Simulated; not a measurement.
# VSe2Na, PBE: a self-consistent calculation at fixed positions

Program: an electronic-structure code (development build), plane waves with its own PAW datasets. The cell is a known structure type with other elements put in, at an estimated volume. It was generated, and needn't be a real material.

## Input

Lengths are in Å, energies in eV and positions fractional. Keys for the starting density, mixing and convergence are left out.

```yaml
crystal:
  lattice:
    - [1.721217, 2.981234, 0.0]
    - [-1.721217, 2.981234, 0.0]
    - [0.0, -1.987486, 7.208606]
  atoms:
    - { symbol: V, position: [0.0, 0.0, 0.0] }
    - { symbol: Se, position: [0.61, 0.61, 0.83] }
    - { symbol: Na, position: [0.83, 0.83, 0.49] }
    - { symbol: Se, position: [0.4, 0.4, 0.2] }
kpoints:
  mp_grid: { grid: [6, 6, 3], shift: [0.5, 0.5, 0.5] }
magnetization:
  spin_polarized: false
scf:
  occupations: { method: fermi_dirac }
  lower_state_search: "off"
hamiltonian:
  pseudopotentials: { kind: paw }
  xc: pbe
basis:
  ecutwfc: 420
```

## Result

- Free energy: -15339.3636 eV per cell, -3834.8409 eV per atom (its zero depends on the PAW datasets)
- Energy extrapolated to zero smearing: -15339.3177 eV per cell
- Valence electrons: 54
- k-points at the start of the run: 33
- Spin: not polarised

Electrons near each atom are the smooth valence density's integral over a sphere (radii in Å: V 1.40, Se 1.40, Na 1.40). The spheres may overlap, only waves up to 11 Å⁻¹ are summed, and the values aren't ionic charges.

| Atom | Electrons |
|---|---|
| V 1 | 12.75 |
| Se 2 | 15.41 |
| Na 3 | 8.30 |
| Se 4 | 15.27 |

Long-wave Fourier components of the smooth valence density, as the integral over the cell of the density times exp(-iG·r), in electrons:

| h k l | d, Å | Re | Im |
|---|---|---|---|
| 0 0 1 | 7.209 | 15.3 | -1.64 |
| 0 0 2 | 3.604 | -0.02 | 4.03 |
| 0 1 0 | 2.953 | -5.64 | 6.36 |
| 1 0 0 | 2.953 | -5.64 | 6.36 |
| 1 1 -1 | 2.953 | -5.64 | -6.36 |
| 0 1 -1 | 2.874 | 9.95 | -5.20 |
| 1 0 -1 | 2.874 | 9.95 | -5.20 |
| 1 1 0 | 2.874 | 9.95 | 5.20 |
| 0 1 1 | 2.611 | -12.3 | -3.49 |
| 1 0 1 | 2.611 | -12.3 | -3.49 |
| 1 1 -2 | 2.611 | -12.3 | 3.49 |
| 0 1 -2 | 2.455 | 28.9 | 7.83 |
| 1 0 -2 | 2.455 | 28.9 | 7.83 |
| 1 1 1 | 2.455 | 28.9 | -7.83 |

This state isn't known to be the ground state.
